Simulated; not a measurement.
# Ba4S4Se4Cu2, r2SCAN: a self-consistent calculation at fixed positions

Program: an electronic-structure code (development build), plane waves with its own PAW datasets. The cell is a known structure type with other elements put in, at an estimated volume. It was generated, and needn't be a real material.

## Input

Lengths are in Å, energies in eV and positions fractional. Keys for the starting density, mixing and convergence are left out.

```yaml
crystal:
  lattice:
    - [7.002858, 0.0, 0.0]
    - [0.0, 6.878224, 0.0]
    - [-2.808308, 0.0, 8.42588]
  atoms:
    - { symbol: Ba, position: [0.24439, 0.25, 0.06045] }
    - { symbol: Ba, position: [0.75561, 0.75, 0.93955] }
    - { symbol: S, position: [0.62101, 0.25, 0.41838] }
    - { symbol: S, position: [0.37899, 0.75, 0.58162] }
    - { symbol: Se, position: [0.00214, 0.49511, 0.23956] }
    - { symbol: Se, position: [0.99786, 0.99511, 0.76044] }
    - { symbol: Se, position: [0.99786, 0.50489, 0.76044] }
    - { symbol: Se, position: [0.00214, 0.00489, 0.23956] }
    - { symbol: Cu, position: [0.7862, 0.25, 0.70409] }
    - { symbol: Cu, position: [0.2138, 0.75, 0.29591] }
    - { symbol: Ba, position: [0.21461, 0.25, 0.55179] }
    - { symbol: Ba, position: [0.78539, 0.75, 0.44821] }
    - { symbol: S, position: [0.59793, 0.25, 0.88679] }
    - { symbol: S, position: [0.40207, 0.75, 0.11321] }
kpoints:
  mp_grid: { grid: [3, 3, 2], shift: [0.5, 0.5, 0.5] }
magnetization:
  spin_polarized: false
scf:
  occupations: { method: fermi_dirac }
  lower_state_search: "off"
hamiltonian:
  pseudopotentials: { kind: paw }
  xc: r2scan
basis:
  ecutwfc: 500
```

## Result

- Free energy: -62672.5701 eV per cell, -4476.6121 eV per atom (its zero depends on the PAW datasets)
- Energy extrapolated to zero smearing: -62672.3687 eV per cell
- Valence electrons: 166
- k-points at the start of the run: 6
- Spin: not polarised

Electrons near each atom are the smooth valence density's integral over a sphere (radii in Å: Ba 1.40, S 1.32, Se 1.40, Cu 1.40). The spheres may overlap, only waves up to 11 Å⁻¹ are summed, and the values aren't ionic charges.

| Atom | Electrons |
|---|---|
| Ba 1 | 7.36 |
| Ba 2 | 7.36 |
| S 3 | 5.13 |
| S 4 | 5.13 |
| Se 5 | 15.10 |
| Se 6 | 15.10 |
| Se 7 | 15.10 |
| Se 8 | 15.10 |
| Cu 9 | 18.71 |
| Cu 10 | 18.71 |
| Ba 11 | 7.37 |
| Ba 12 | 7.37 |
| S 13 | 5.15 |
| S 14 | 5.15 |

Long-wave Fourier components of the smooth valence density, as its integral over the cell times exp(-iG·r), in electrons:

| h k l | d, Å | Re | Im |
|---|---|---|---|
| 0 0 1 | 8.426 | -7.96 | 0.00 |
| 1 0 0 | 6.644 | 54.6 | 0.00 |
| 1 0 -1 | 6.269 | 34.0 | 0.00 |
| 0 1 1 | 5.328 | 32.1 | 0.00 |
| 0 1 -1 | 5.328 | -32.1 | 0.00 |
| 1 1 0 | 4.779 | 19.7 | 0.00 |
| 1 -1 0 | 4.779 | -19.7 | 0.00 |
| 1 1 -1 | 4.633 | -15.4 | 0.00 |
| 1 -1 -1 | 4.633 | 15.4 | 0.00 |
| 1 0 1 | 4.562 | -33.3 | 0.00 |
| 0 0 2 | 4.213 | -56.9 | 0.00 |
| 1 0 -2 | 4.211 | -53.4 | 0.00 |
| 1 1 1 | 3.802 | -5.39 | 0.00 |
| 1 -1 1 | 3.802 | 5.39 | 0.00 |

This state isn't known to be the ground state.
